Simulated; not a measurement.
# Nb4Te16Se, a composed functional: a self-consistent calculation at fixed positions

Program: an electronic-structure code (development build), plane waves with its own PAW datasets. The cell is a crystal's, with a point defect. It was generated, and needn't be a real material.

## Input

Lengths are in Å, energies in eV and positions fractional. Keys for the starting density, mixing and convergence are left out.

```yaml
crystal:
  lattice:
    - [13.589549, 0.055674, -0.001836]
    - [0.027837, 6.757323, -0.000288]
    - [-0.000959, -0.000301, 7.089713]
  atoms:
    - { symbol: Nb, position: [0.016043, 0.968046, 0.244549] }
    - { symbol: Nb, position: [0.4685, 0.024721, 0.221577] }
    - { symbol: Nb, position: [0.999161, 0.983494, 0.710625] }
    - { symbol: Nb, position: [0.513751, 0.990087, 0.721888] }
    - { symbol: Te, position: [0.057576, 0.361498, 0.95192] }
    - { symbol: Te, position: [0.56188, 0.290267, 0.992611] }
    - { symbol: Te, position: [0.342152, 0.151712, 0.009709] }
    - { symbol: Te, position: [0.815253, 0.108592, 0.022463] }
    - { symbol: Te, position: [0.434077, 0.661507, 0.973554] }
    - { symbol: Te, position: [0.91942, 0.67169, 0.952705] }
    - { symbol: Te, position: [0.16007, 0.902787, 0.997257] }
    - { symbol: Te, position: [0.647141, 0.818853, 0.989377] }
    - { symbol: Te, position: [0.412622, 0.383002, 0.493877] }
    - { symbol: Te, position: [0.931039, 0.292537, 0.495665] }
    - { symbol: Te, position: [0.158871, 0.117411, 0.455971] }
    - { symbol: Te, position: [0.65904, 0.132463, 0.524906] }
    - { symbol: Te, position: [0.074755, 0.686631, 0.527765] }
    - { symbol: Te, position: [0.571374, 0.647093, 0.56441] }
    - { symbol: Te, position: [0.307435, 0.868351, 0.476541] }
    - { symbol: Te, position: [0.840124, 0.855575, 0.51306] }
    - { symbol: Se, position: [0.273855, 0.474978, 0.810671] }
kpoints:
  mp_grid: { grid: [2, 3, 3], shift: [0.5, 0.5, 0.5] }
magnetization:
  spin_polarized: false
scf:
  occupations: { method: fermi_dirac }
  lower_state_search: "off"
hamiltonian:
  pseudopotentials: { kind: paw }
  xc: { exchange: b88, correlation: none }
basis:
  ecutwfc: 420
```

## Result

- Free energy: -134263.4688 eV per cell, -6393.4985 eV per atom (its zero depends on the PAW datasets)
- Energy extrapolated to zero smearing: -134263.2281 eV per cell
- Valence electrons: 324
- k-points at the start of the run: 9
- Spin: not polarised

Electrons near each atom are the smooth valence density's integral over a sphere (radii in Å: Nb 1.40, Te 1.40, Se 1.40). The spheres may overlap, only waves up to 11 Å⁻¹ are summed, and the values aren't ionic charges.

| Atom | Electrons |
|---|---|
| Nb 1 | 11.22 |
| Nb 2 | 11.31 |
| Nb 3 | 11.35 |
| Nb 4 | 11.28 |
| Te 5 | 14.04 |
| Te 6 | 14.14 |
| Te 7 | 14.26 |
| Te 8 | 13.99 |
| Te 9 | 14.07 |
| Te 10 | 14.08 |
| Te 11 | 14.17 |
| Te 12 | 14.05 |
| Te 13 | 14.01 |
| Te 14 | 14.09 |
| Te 15 | 14.25 |
| Te 16 | 14.11 |
| Te 17 | 14.19 |
| Te 18 | 14.11 |
| Te 19 | 14.14 |
| Te 20 | 14.09 |
| Se 21 | 14.85 |

Long-wave Fourier components of the smooth valence density, as the integral over the cell of the density times exp(-iG·r), in electrons:

| h k l | d, Å | Re | Im |
|---|---|---|---|
| 1 0 0 | 13.589 | -2.32 | -19.1 |
| 0 0 1 | 7.090 | 3.68 | 27.6 |
| 2 0 0 | 6.795 | 46.3 | 1.86 |
| 0 1 0 | 6.757 | 49.6 | 3.30 |
| 1 0 -1 | 6.286 | -11.8 | 1.86 |
| 1 0 1 | 6.285 | -10.7 | -4.19 |
| 1 1 0 | 6.070 | 6.30 | 18.2 |
| 1 -1 0 | 6.031 | 14.3 | 5.60 |
| 2 0 -1 | 4.906 | -6.43 | 1.24 |
| 2 0 1 | 4.905 | 6.01 | 5.00 |
| 0 1 -1 | 4.892 | 3.72 | 21.6 |
| 0 1 1 | 4.891 | -17.1 | -27.3 |
| 2 1 0 | 4.811 | -7.24 | -8.91 |
| 2 -1 0 | 4.772 | -17.0 | -13.3 |

This state isn't known to be the ground state.
